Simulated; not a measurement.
# S4GaAlCd, r2SCAN: a self-consistent calculation at fixed positions

Program: an electronic-structure code (development build), plane waves with its own PAW datasets. The cell is a known structure type with other elements put in, at an estimated volume, with no exact symmetry. It was generated, and needn't be a real material.

## Input

Lengths are in Å, energies in eV and positions fractional. Keys for the starting density, mixing and convergence are left out.

```yaml
crystal:
  lattice:
    - [3.84179448, -0.00079218, -0.03179261]
    - [-1.92158357, 3.34260491, 0.00200282]
    - [-0.10333643, -0.05214482, 12.35696618]
  atoms:
    - { symbol: S, position: [0.003637, 0.006361, 0.337484] }
    - { symbol: S, position: [0.338157, 0.656852, 0.105388] }
    - { symbol: Ga, position: [0.344376, 0.665291, 0.282303] }
    - { symbol: Al, position: [0.337858, 0.671849, 0.803092] }
    - { symbol: Cd, position: [0.008463, 0.001038, 0.540242] }
    - { symbol: S, position: [0.667318, 0.318568, 0.92179] }
    - { symbol: S, position: [0.335716, 0.678314, 0.60942] }
kpoints:
  mp_grid: { grid: [5, 5, 2], shift: [0.5, 0.0, 0.0] }
magnetization:
  spin_polarized: false
scf:
  occupations: { method: fermi_dirac }
  lower_state_search: "off"
hamiltonian:
  pseudopotentials: { kind: paw }
  xc: r2scan
basis:
  ecutwfc: 500
```

## Result

- Free energy: -16224.0385 eV per cell, -2317.7198 eV per atom (its zero depends on the PAW datasets)
- Energy extrapolated to zero smearing: -16224.0036 eV per cell
- Valence electrons: 60
- k-points at the start of the run: 26
- Spin: not polarised

Electrons near each atom are the smooth valence density's integral over a sphere (radii in Å: S 1.32, Ga 1.40, Al 1.40, Cd 1.40). The spheres may overlap, only waves up to 11 Å⁻¹ are summed, and the values aren't ionic charges.

| Atom | Electrons |
|---|---|
| S 1 | 5.48 |
| S 2 | 5.16 |
| Ga 3 | 12.35 |
| Al 4 | 1.73 |
| Cd 5 | 19.01 |
| S 6 | 5.02 |
| S 7 | 5.60 |

Long-wave Fourier components of the smooth valence density, as its integral over the cell times exp(-iG·r), in electrons:

| h k l | d, Å | Re | Im |
|---|---|---|---|
| 0 0 1 | 12.355 | -18.1 | -7.10 |
| 0 0 2 | 6.178 | 6.20 | -4.25 |
| 0 0 3 | 4.119 | -2.32 | 22.1 |
| 0 1 0 | 3.342 | 8.04 | 11.1 |
| 1 -1 0 | 3.331 | 8.26 | 11.4 |
| 1 0 0 | 3.330 | 7.10 | -11.9 |
| 0 1 -1 | 3.233 | -24.1 | -8.81 |
| 1 0 -1 | 3.230 | -7.29 | -0.67 |
| 1 -1 -1 | 3.225 | -24.9 | -6.45 |
| 0 1 1 | 3.219 | -7.11 | 1.19 |
| 1 -1 1 | 3.208 | -6.27 | 0.73 |
| 1 0 1 | 3.200 | -23.5 | 9.51 |
| 0 0 4 | 3.089 | 5.58 | -20.8 |
| 1 0 -2 | 2.954 | 17.3 | 11.4 |

This state isn't known to be the ground state.
